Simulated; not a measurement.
# H4La2, PBE: a self-consistent calculation at fixed positions

Program: an electronic-structure code (development build), plane waves with its own PAW datasets. The cell is strained, with displaced atoms. It was generated, and needn't be a real material.

## Input

Lengths are in Å, energies in eV and positions fractional. Keys for the starting density, mixing and convergence are left out.

```yaml
crystal:
  lattice:
    - [-2.861918, 5.721408, 2.8173]
    - [2.820565, -0.027687, 2.831321]
    - [2.816217, 2.849523, -0.023339]
  atoms:
    - { symbol: H, position: [0.13588, 0.386662, 0.22307] }
    - { symbol: H, position: [0.641414, 0.874107, 0.258272] }
    - { symbol: H, position: [0.37865, 0.108638, 0.768553] }
    - { symbol: H, position: [0.895838, 0.632862, 0.707424] }
    - { symbol: La, position: [0.99662, 0.98805, 0.00542] }
    - { symbol: La, position: [0.50221, 0.567373, 0.9884] }
kpoints:
  mp_grid: { grid: [3, 5, 6], shift: [0.0, 0.0, 0.0] }
magnetization:
  spin_polarized: false
scf:
  occupations: { method: fermi_dirac, width: 0.0629 }
  lower_state_search: "off"
hamiltonian:
  pseudopotentials: { kind: paw }
  xc: pbe
basis:
  ecutwfc: 420
```

## Result

- Free energy: -12567.1950 eV per cell, -2094.5325 eV per atom (its zero depends on the PAW datasets)
- Energy extrapolated to zero smearing: -12567.1818 eV per cell
- Valence electrons: 26
- k-points at the start of the run: 46
- Spin: not polarised

Electrons near each atom are the smooth valence density's integral over a sphere (radii in Å: H 0.66, La 1.40). The spheres may overlap, only waves up to 11 Å⁻¹ are summed, and the values aren't ionic charges.

| Atom | Electrons |
|---|---|
| H 1 | 0.66 |
| H 2 | 0.67 |
| H 3 | 0.67 |
| H 4 | 0.67 |
| La 5 | 8.17 |
| La 6 | 8.17 |

Long-wave Fourier components of the smooth valence density, as its integral over the cell times exp(-iG·r), in electrons:

| h k l | d, Å | Re | Im |
|---|---|---|---|
| 1 0 0 | 6.575 | 0.10 | 0.25 |
| 1 0 1 | 3.449 | -0.01 | -0.69 |
| 0 1 0 | 3.433 | 0.47 | 2.52 |
| 0 1 1 | 3.399 | 0.36 | 1.66 |
| 1 -1 0 | 3.298 | 8.71 | 1.56 |
| 0 0 1 | 3.291 | 9.12 | 0.16 |
| 2 0 0 | 3.288 | 9.11 | 0.05 |
| 1 1 1 | 3.256 | 8.85 | -1.32 |
| 2 0 1 | 2.862 | 4.47 | 0.49 |
| 1 1 0 | 2.839 | 4.03 | -0.95 |
| 1 -1 -1 | 2.829 | 4.18 | 1.57 |
| 2 -1 0 | 2.623 | 0.13 | -1.21 |
| 1 0 -1 | 2.610 | -0.20 | 0.10 |
| 2 1 1 | 2.596 | 0.12 | 1.48 |

This state isn't known to be the ground state.
